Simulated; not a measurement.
# Th2H4, a composed functional: a self-consistent calculation at fixed positions

Program: an electronic-structure code (development build), plane waves with its own PAW datasets. The cell is a known structure type with other elements put in, at an estimated volume. It was generated, and needn't be a real material.

## Input

Lengths are in Å, energies in eV and positions fractional. Keys for the starting density, mixing and convergence are left out.

```yaml
crystal:
  lattice:
    - [0.0, 3.84497, 3.84497]
    - [3.84497, 0.0, 3.84497]
    - [3.84497, 3.84497, 0.0]
  atoms:
    - { symbol: Th, position: [0.0, 0.0, 0.0] }
    - { symbol: Th, position: [0.25, 0.25, 0.25] }
    - { symbol: H, position: [0.625, 0.625, 0.625] }
    - { symbol: H, position: [0.125, 0.625, 0.625] }
    - { symbol: H, position: [0.625, 0.625, 0.125] }
    - { symbol: H, position: [0.625, 0.125, 0.625] }
kpoints:
  mp_grid: { grid: [4, 4, 4], shift: [0.0, 0.0, 0.0] }
magnetization:
  spin_polarized: false
scf:
  occupations: { method: fermi_dirac }
  lower_state_search: "off"
hamiltonian:
  pseudopotentials: { kind: paw }
  xc: { exchange: { pbe: 0.37, rpbe: 0.63 }, correlation: pbesol }
basis:
  ecutwfc: 420
```

## Result

- Free energy: -26584.6211 eV per cell, -4430.7702 eV per atom (its zero depends on the PAW datasets)
- Energy extrapolated to zero smearing: -26584.5092 eV per cell
- Valence electrons: 28
- k-points at the start of the run: 8
- Spin: not polarised

Electrons near each atom are the smooth valence density's integral over a sphere (radii in Å: Th 1.40, H 0.66). The spheres may overlap, only waves up to 11 Å⁻¹ are summed, and the values aren't ionic charges.

| Atom | Electrons |
|---|---|
| Th 1 | 8.55 |
| Th 2 | 8.55 |
| H 3 | 0.51 |
| H 4 | 0.51 |
| H 5 | 0.51 |
| H 6 | 0.51 |

Long-wave Fourier components of the smooth valence density, as its integral over the cell times exp(-iG·r), in electrons:

| h k l | d, Å | Re | Im |
|---|---|---|---|
| 1 1 1 | 4.440 | 5.51 | 5.51 |
| 0 0 1 | 4.440 | 5.51 | -5.51 |
| 0 1 0 | 4.440 | 5.51 | -5.51 |
| 1 0 0 | 4.440 | 5.51 | -5.51 |
| 1 2 1 | 2.719 | 6.19 | 0.00 |
| 2 1 1 | 2.719 | 6.19 | 0.00 |
| 0 1 -1 | 2.719 | 6.19 | 0.00 |
| 1 0 -1 | 2.719 | 6.19 | 0.00 |
| 1 1 2 | 2.719 | 6.19 | 0.00 |
| 1 -1 0 | 2.719 | 6.19 | 0.00 |
| 0 2 1 | 2.319 | 2.60 | 2.60 |
| 1 2 2 | 2.319 | 2.60 | -2.60 |
| 2 0 1 | 2.319 | 2.60 | 2.60 |
| 2 1 2 | 2.319 | 2.60 | -2.60 |

This state isn't known to be the ground state.
